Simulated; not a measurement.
# ZnN2Br2, r2SCAN: a self-consistent calculation at fixed positions

Program: an electronic-structure code (development build), plane waves with its own PAW datasets. The cell is a known structure type with other elements put in, at an estimated volume. It was generated, and needn't be a real material.

## Input

Lengths are in Å, energies in eV and positions fractional. Keys for the starting density, mixing and convergence are left out.

```yaml
crystal:
  lattice:
    - [4.168319, 4.224771, 0.0]
    - [4.168319, -4.224771, 0.0]
    - [0.0, 0.0, -4.036088]
  atoms:
    - { symbol: Zn, position: [0.0, 0.0, 0.0] }
    - { symbol: "N", position: [0.25, 0.75, 0.0] }
    - { symbol: "N", position: [0.75, 0.25, 0.0] }
    - { symbol: Br, position: [0.226, 0.226, 0.5] }
    - { symbol: Br, position: [0.774, 0.774, 0.5] }
kpoints:
  mp_grid: { grid: [3, 3, 5], shift: [0.5, 0.5, 0.5] }
magnetization:
  spin_polarized: false
scf:
  occupations: { method: fermi_dirac }
  lower_state_search: "off"
hamiltonian:
  pseudopotentials: { kind: paw }
  xc: r2scan
basis:
  ecutwfc: 500
```

## Result

- Free energy: -9669.1965 eV per cell, -1933.8393 eV per atom (its zero depends on the PAW datasets)
- Energy extrapolated to zero smearing: -9668.9585 eV per cell
- Valence electrons: 36
- k-points at the start of the run: 12
- Spin: not polarised

Electrons near each atom are the smooth valence density's integral over a sphere (radii in Å: Zn 1.40, N 1.02, Br 1.40). The spheres may overlap, only waves up to 11 Å⁻¹ are summed, and the values aren't ionic charges.

| Atom | Electrons |
|---|---|
| Zn 1 | 11.13 |
| N 2 | 4.12 |
| N 3 | 4.12 |
| Br 4 | 5.86 |
| Br 5 | 5.86 |

Long-wave Fourier components of the smooth valence density, as its integral over the cell times exp(-iG·r), in electrons:

| h k l | d, Å | Re | Im |
|---|---|---|---|
| 0 1 0 | 5.934 | 12.2 | 0.00 |
| 1 0 0 | 5.934 | 12.2 | 0.00 |
| 1 -1 0 | 4.225 | 10.6 | 0.00 |
| 1 1 0 | 4.168 | 9.22 | 0.00 |
| 0 0 1 | 4.036 | 8.80 | 0.00 |
| 0 1 1 | 3.337 | 7.74 | 0.00 |
| 0 1 -1 | 3.337 | 7.74 | 0.00 |
| 1 0 1 | 3.337 | 7.74 | 0.00 |
| 1 0 -1 | 3.337 | 7.74 | 0.00 |
| 0 2 0 | 2.967 | -3.06 | 0.00 |
| 2 0 0 | 2.967 | -3.06 | 0.00 |
| 1 -1 1 | 2.918 | -3.18 | 0.00 |
| 1 -1 -1 | 2.918 | -3.18 | 0.00 |
| 1 1 1 | 2.900 | 19.5 | 0.00 |

This state isn't known to be the ground state.
